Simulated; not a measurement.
# KF6As, r2SCAN: a self-consistent calculation at fixed positions

Program: an electronic-structure code (development build), plane waves with its own PAW datasets. The cell is a crystal's, with a point defect. It was generated, and needn't be a real material.

## Input

Lengths are in Å, energies in eV and positions fractional. Keys for the starting density, mixing and convergence are left out.

```yaml
crystal:
  lattice:
    - [3.748372, 2.114237, 2.456141]
    - [-3.621669, 2.07872, 2.295225]
    - [0.032593, -4.364868, 2.526068]
  atoms:
    - { symbol: K, position: [0.509251, 0.498426, 0.504978] }
    - { symbol: F, position: [0.012439, 0.998503, 0.019216] }
    - { symbol: F, position: [0.263434, 0.214874, 0.920614] }
    - { symbol: F, position: [0.922499, 0.276861, 0.198278] }
    - { symbol: F, position: [0.217295, 0.94338, 0.244855] }
    - { symbol: F, position: [0.737343, 0.757207, 0.106548] }
    - { symbol: F, position: [0.057112, 0.721426, 0.763546] }
    - { symbol: As, position: [0.778555, 0.069311, 0.694687] }
kpoints:
  mp_grid: { grid: [4, 4, 4], shift: [0.0, 0.5, 0.5] }
magnetization:
  spin_polarized: false
scf:
  occupations: { method: fermi_dirac }
  lower_state_search: "off"
hamiltonian:
  pseudopotentials: { kind: paw }
  xc: r2scan
basis:
  ecutwfc: 500
```

## Result

- Free energy: -11246.8688 eV per cell, -1405.8586 eV per atom (its zero depends on the PAW datasets)
- Energy extrapolated to zero smearing: -11246.7192 eV per cell
- Valence electrons: 66
- k-points at the start of the run: 32
- Spin: not polarised

Electrons near each atom are the smooth valence density's integral over a sphere (radii in Å: K 1.40, F 0.96, As 1.40). The spheres may overlap, only waves up to 11 Å⁻¹ are summed, and the values aren't ionic charges.

| Atom | Electrons |
|---|---|
| K 1 | 7.86 |
| F 2 | 6.76 |
| F 3 | 6.61 |
| F 4 | 6.59 |
| F 5 | 6.68 |
| F 6 | 6.58 |
| F 7 | 6.59 |
| As 8 | 13.41 |

Long-wave Fourier components of the smooth valence density, as the integral over the cell of the density times exp(-iG·r), in electrons:

| h k l | d, Å | Re | Im |
|---|---|---|---|
| 0 0 1 | 4.943 | 8.57 | 3.93 |
| 1 0 0 | 4.851 | 13.3 | 6.42 |
| 0 1 0 | 4.649 | 15.6 | -2.63 |
| 1 0 -1 | 3.734 | 17.0 | -4.91 |
| 0 1 -1 | 3.698 | 7.63 | -3.25 |
| 1 -1 0 | 3.682 | 12.6 | 2.38 |
| 1 0 1 | 3.242 | 6.89 | -3.73 |
| 0 1 1 | 3.143 | 9.66 | 2.89 |
| 1 1 0 | 3.104 | 10.6 | 2.19 |
| 1 -1 1 | 2.984 | 4.01 | -5.74 |
| 1 -1 -1 | 2.923 | 12.6 | -0.92 |
| 1 1 -1 | 2.900 | 11.7 | -6.94 |
| 0 0 2 | 2.472 | -7.72 | -9.89 |
| 2 0 0 | 2.425 | -7.09 | 0.79 |

This state isn't known to be the ground state.
